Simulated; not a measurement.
# RbV4P3, PBEsol: a self-consistent calculation at fixed positions

Program: an electronic-structure code (development build), plane waves with its own PAW datasets. The cell is a known structure type with other elements put in, at an estimated volume. It was generated, and needn't be a real material.

## Input

Lengths are in Å, energies in eV and positions fractional. Keys for the starting density, mixing and convergence are left out.

```yaml
crystal:
  lattice:
    - [4.0456873, 0.0, 0.0]
    - [0.0, 4.0456873, 0.0]
    - [0.0, 0.0, 10.03523426]
  atoms:
    - { symbol: Rb, position: [0.0, 0.0, 0.5] }
    - { symbol: V, position: [0.0, 0.5, 0.15773], spin: 2, spin_axis: [-0.5, 0.86602, 0.0] }
    - { symbol: V, position: [0.5, 0.0, 0.15773], spin: 2, spin_axis: [-0.49999, -0.86603, 0.0] }
    - { symbol: V, position: [0.0, 0.5, 0.84227], spin: 2, spin_axis: [1.0, 1.0e-05, 0.0] }
    - { symbol: V, position: [0.5, 0.0, 0.84227], spin: 2, spin_axis: [-0.50002, 0.86602, 0.0] }
    - { symbol: P, position: [0.5, 0.5, 0.28642] }
    - { symbol: P, position: [0.5, 0.5, 0.71358] }
    - { symbol: P, position: [0.0, 0.0, 0.0] }
kpoints:
  mp_grid: { grid: [5, 5, 2], shift: [0.0, 0.0, 0.5] }
magnetization:
  noncollinear: true
  spin_orbit: false
scf:
  occupations: { method: fermi_dirac, width: 0.0325 }
hamiltonian:
  pseudopotentials: { kind: paw }
  xc: pbesol
basis:
  ecutwfc: 420
```

## Result

- Free energy: -16980.9401 eV per cell, -2122.6175 eV per atom (its zero depends on the PAW datasets)
- Energy extrapolated to zero smearing: -16980.9261 eV per cell
- Valence electrons: 76
- k-points at the start of the run: 9
- Spin: spinor wavefunctions
- Total spin moment of the cell: about (0.0, 0.0, 0.0) μB

Electrons near each atom are the smooth valence density's integral over a sphere (radii in Å: Rb 1.40, V 1.40, P 1.39). The spheres may overlap, only waves up to 11 Å⁻¹ are summed, and the values aren't ionic charges. The spin moments are the program's own, under a smooth weight round each atom that overlaps its neighbours', so an atom can show some of a neighbour's spin and they needn't add up to the total.

| Atom | Electrons | Spin moment (x, y, z), μB |
|---|---|---|
| Rb 1 | 7.47 | 0.00, 0.00, 0.00 |
| V 2 | 12.20 | -0.33, 0.57, 0.00 |
| V 3 | 12.20 | 0.33, -0.57, 0.00 |
| V 4 | 12.20 | 0.33, -0.56, 0.00 |
| V 5 | 12.20 | -0.33, 0.56, 0.00 |
| P 6 | 4.74 | 0.00, 0.00, 0.00 |
| P 7 | 4.74 | 0.00, 0.00, 0.00 |
| P 8 | 4.78 | 0.00, 0.00, 0.00 |

Long-wave Fourier components of the smooth valence density, as its integral over the cell times exp(-iG·r), in electrons:

| h k l | d, Å | Re | Im |
|---|---|---|---|
| 0 0 1 | 10.035 | 21.4 | 0.00 |
| 0 0 2 | 5.018 | -13.8 | 0.00 |
| 0 1 0 | 4.046 | 2.71 | 0.00 |
| 1 0 0 | 4.046 | 2.71 | 0.00 |
| 0 1 1 | 3.752 | -1.50 | 0.00 |
| 0 1 -1 | 3.752 | -1.50 | 0.00 |
| 1 0 1 | 3.752 | -1.50 | 0.00 |
| 1 0 -1 | 3.752 | -1.50 | 0.00 |
| 0 0 3 | 3.345 | -35.0 | 0.00 |
| 0 1 2 | 3.150 | 9.91 | 0.00 |
| 0 1 -2 | 3.150 | 9.91 | 0.00 |
| 1 0 2 | 3.150 | 9.91 | 0.00 |
| 1 0 -2 | 3.150 | 9.91 | 0.00 |
| 1 1 0 | 2.861 | -23.2 | 0.00 |

This state isn't known to be the ground state.
